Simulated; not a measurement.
# LuPt5, PBE with spin-orbit coupling: a self-consistent calculation at fixed positions

Program: an electronic-structure code (development build), plane waves with its own PAW datasets. The cell is a known structure type with other elements put in, then strained and with its atoms displaced. It was generated, and needn't be a real material.

## Input

Lengths are in Å, energies in eV and positions fractional. Keys for the starting density, mixing and convergence are left out.

```yaml
crystal:
  lattice:
    - [0.008693, 3.616433, 3.538314]
    - [3.644773, 0.002195, 3.544812]
    - [3.646453, 3.62461, 0.000515]
  atoms:
    - { symbol: Lu, position: [0.982745, 0.975219, 0.031099] }
    - { symbol: Pt, position: [0.651363, 0.580446, 0.592949] }
    - { symbol: Pt, position: [0.15516, 0.632961, 0.596968] }
    - { symbol: Pt, position: [0.658211, 0.64516, 0.090697] }
    - { symbol: Pt, position: [0.613162, 0.110771, 0.609871] }
    - { symbol: Pt, position: [0.228817, 0.181593, 0.293696] }
kpoints:
  mp_grid: { grid: [4, 4, 4], shift: [0.5, 0.0, 0.0] }
magnetization:
  noncollinear: true
  spin_orbit: true
scf:
  occupations: { method: fermi_dirac }
hamiltonian:
  pseudopotentials: { kind: paw_fr }
  xc: pbe
basis:
  ecutwfc: 420
```

## Result

- Free energy: -77538.8988 eV per cell, -12923.1498 eV per atom (its zero depends on the PAW datasets)
- Energy extrapolated to zero smearing: -77538.8288 eV per cell
- Valence electrons: 115
- k-points at the start of the run: 32
- Spin: spinor wavefunctions, with every site's spin moment under 0.01 μB

Electrons near each atom are the smooth valence density's integral over a sphere (radii in Å: Lu 1.40, Pt 1.40). The spheres may overlap, only waves up to 11 Å⁻¹ are summed, and the values aren't ionic charges.

| Atom | Electrons |
|---|---|
| Lu 1 | 23.10 |
| Pt 2 | 17.57 |
| Pt 3 | 17.58 |
| Pt 4 | 17.56 |
| Pt 5 | 17.52 |
| Pt 6 | 17.03 |

Long-wave Fourier components of the smooth valence density, as its integral over the cell times exp(-iG·r), in electrons:

| h k l | d, Å | Re | Im |
|---|---|---|---|
| 1 1 1 | 4.161 | -5.47 | -2.56 |
| 0 0 1 | 4.160 | -5.58 | -0.44 |
| 0 1 0 | 4.158 | 6.63 | 9.43 |
| 1 0 0 | 4.148 | 3.77 | 8.77 |
| 0 1 1 | 3.641 | 10.5 | -1.45 |
| 1 0 1 | 3.619 | 9.06 | 0.31 |
| 1 1 0 | 3.541 | 5.83 | -1.47 |
| 1 1 2 | 2.571 | 25.1 | -3.08 |
| 1 -1 0 | 2.563 | 23.4 | -6.71 |
| 1 2 1 | 2.541 | 23.5 | -2.03 |
| 1 0 -1 | 2.536 | 23.7 | 11.8 |
| 0 1 -1 | 2.533 | 21.5 | 12.9 |
| 2 1 1 | 2.529 | 22.6 | 7.35 |
| 1 2 2 | 2.191 | 30.7 | -9.17 |

This state isn't known to be the ground state.
